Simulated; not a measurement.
# V2N2, PBE: a self-consistent calculation at fixed positions

Program: an electronic-structure code (development build), plane waves with its own PAW datasets. The cell is a known structure type with other elements put in, at an estimated volume. It was generated, and needn't be a real material.

## Input

Lengths are in Å, energies in eV and positions fractional. Keys for the starting density, mixing and convergence are left out.

```yaml
crystal:
  lattice:
    - [2.16589382, 2.16589382, 0.0]
    - [-2.16589382, 2.16589382, 0.0]
    - [0.0, 0.0, 4.33178764]
  atoms:
    - { symbol: V, position: [0.0, 0.0, 0.0], spin: 2.0 }
    - { symbol: V, position: [0.5, 0.5, 0.5], spin: -2.0 }
    - { symbol: "N", position: [0.0, 0.0, 0.5] }
    - { symbol: "N", position: [0.5, 0.5, 0.0] }
kpoints:
  mp_grid: { grid: [6, 6, 4], shift: [0.0, 0.0, 0.0] }
magnetization:
  spin_polarized: true
scf:
  occupations: { method: fermi_dirac }
hamiltonian:
  pseudopotentials: { kind: paw }
  xc: pbe
basis:
  ecutwfc: 420
```

## Result

- Free energy: -6596.1469 eV per cell, -1649.0367 eV per atom (its zero depends on the PAW datasets)
- Energy extrapolated to zero smearing: -6596.0731 eV per cell
- Valence electrons: 36
- k-points at the start of the run: 30
- Spin: collinear
- Total spin moment of the cell: about 0.0 μB

Electrons near each atom are the smooth valence density's integral over a sphere (radii in Å: V 1.40, N 1.02). The spheres may overlap, only waves up to 11 Å⁻¹ are summed, and the values aren't ionic charges. The spin moments are the program's own, from other spheres that don't overlap.

| Atom | Electrons | Spin moment, μB |
|---|---|---|
| V 1 | 12.42 | 0.87 |
| V 2 | 12.42 | -0.87 |
| N 3 | 4.89 | 0.01 |
| N 4 | 4.89 | -0.01 |

Long-wave Fourier components of the smooth valence density, as its integral over the cell times exp(-iG·r), in electrons:

| h k l | d, Å | Re | Im |
|---|---|---|---|
| 0 1 1 | 2.501 | 8.62 | 0.00 |
| 0 1 -1 | 2.501 | 8.62 | 0.00 |
| 1 0 1 | 2.501 | 8.62 | 0.00 |
| 1 0 -1 | 2.501 | 8.62 | 0.00 |
| 0 0 2 | 2.166 | 17.1 | 0.00 |
| 1 1 0 | 2.166 | 17.1 | 0.00 |
| 1 -1 0 | 2.166 | 17.1 | 0.00 |
| 0 2 0 | 1.532 | 9.93 | 0.00 |
| 1 1 2 | 1.532 | 9.93 | 0.00 |
| 1 1 -2 | 1.532 | 9.93 | 0.00 |
| 1 -1 2 | 1.532 | 9.93 | 0.00 |
| 1 -1 -2 | 1.532 | 9.93 | 0.00 |
| 2 0 0 | 1.532 | 9.93 | 0.00 |
| 0 1 3 | 1.306 | 4.34 | 0.00 |

This state isn't known to be the ground state.
